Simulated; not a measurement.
# SnAs2S6Cs2, r2SCAN: a self-consistent calculation at fixed positions

Program: an electronic-structure code (development build), plane waves with its own PAW datasets. The cell is a known structure type with other elements put in, then strained and with its atoms displaced. It was generated, and needn't be a real material.

## Input

Lengths are in Å, energies in eV and positions fractional. Keys for the starting density, mixing and convergence are left out.

```yaml
crystal:
  lattice:
    - [3.498295, 6.017998, 0.012906]
    - [-3.38004, 5.949723, 0.050407]
    - [-0.040221, 0.039204, 7.519524]
  atoms:
    - { symbol: Sn, position: [0.015568, 0.000115, 0.019752] }
    - { symbol: As, position: [0.358989, 0.340522, 0.069952] }
    - { symbol: As, position: [0.673245, 0.65324, 0.936961] }
    - { symbol: S, position: [0.063277, 0.231992, 0.215247] }
    - { symbol: S, position: [0.637553, 0.133393, 0.241808] }
    - { symbol: S, position: [0.241041, 0.635567, 0.206863] }
    - { symbol: S, position: [0.863574, 0.802477, 0.776623] }
    - { symbol: S, position: [0.316762, 0.910543, 0.769573] }
    - { symbol: S, position: [0.798747, 0.336052, 0.763958] }
    - { symbol: Cs, position: [0.3189, 0.389072, 0.612991] }
    - { symbol: Cs, position: [0.644442, 0.713079, 0.3955] }
kpoints:
  mp_grid: { grid: [3, 3, 3], shift: [0.0, 0.0, 0.0] }
magnetization:
  spin_polarized: false
scf:
  occupations: { method: fermi_dirac, width: 0.1422 }
  lower_state_search: "off"
hamiltonian:
  pseudopotentials: { kind: paw }
  xc: r2scan
basis:
  ecutwfc: 500
```

## Result

- Free energy: -32580.7469 eV per cell, -2961.8861 eV per atom (its zero depends on the PAW datasets)
- Energy extrapolated to zero smearing: -32580.7366 eV per cell
- Valence electrons: 98
- k-points at the start of the run: 14
- Spin: not polarised

Electrons near each atom are the smooth valence density's integral over a sphere (radii in Å: Sn 1.40, As 1.40, S 1.32, Cs 1.40). The spheres may overlap, only waves up to 11 Å⁻¹ are summed, and the values aren't ionic charges.

| Atom | Electrons |
|---|---|
| Sn 1 | 12.13 |
| As 2 | 14.30 |
| As 3 | 13.88 |
| S 4 | 5.30 |
| S 5 | 5.41 |
| S 6 | 5.55 |
| S 7 | 5.24 |
| S 8 | 5.20 |
| S 9 | 5.26 |
| Cs 10 | 6.71 |
| Cs 11 | 6.72 |

Long-wave Fourier components of the smooth valence density, as its integral over the cell times exp(-iG·r), in electrons:

| h k l | d, Å | Re | Im |
|---|---|---|---|
| 0 0 1 | 7.519 | 31.1 | -1.46 |
| 1 0 0 | 6.014 | -5.30 | 0.40 |
| 1 1 0 | 5.983 | -0.13 | 0.11 |
| 0 1 0 | 5.912 | -5.57 | -0.01 |
| 1 0 -1 | 4.706 | 12.2 | -1.55 |
| 1 1 1 | 4.706 | 15.9 | -2.96 |
| 1 0 1 | 4.687 | -4.49 | 1.21 |
| 0 1 1 | 4.681 | -7.37 | -2.25 |
| 1 1 -1 | 4.657 | -3.72 | 0.56 |
| 0 1 -1 | 4.614 | 11.8 | -0.18 |
| 0 0 2 | 3.759 | 5.69 | -4.10 |
| 2 1 0 | 3.480 | 31.6 | -10.1 |
| 1 -1 0 | 3.438 | 30.0 | 0.82 |
| 1 2 0 | 3.421 | 28.3 | -7.00 |

This state isn't known to be the ground state.
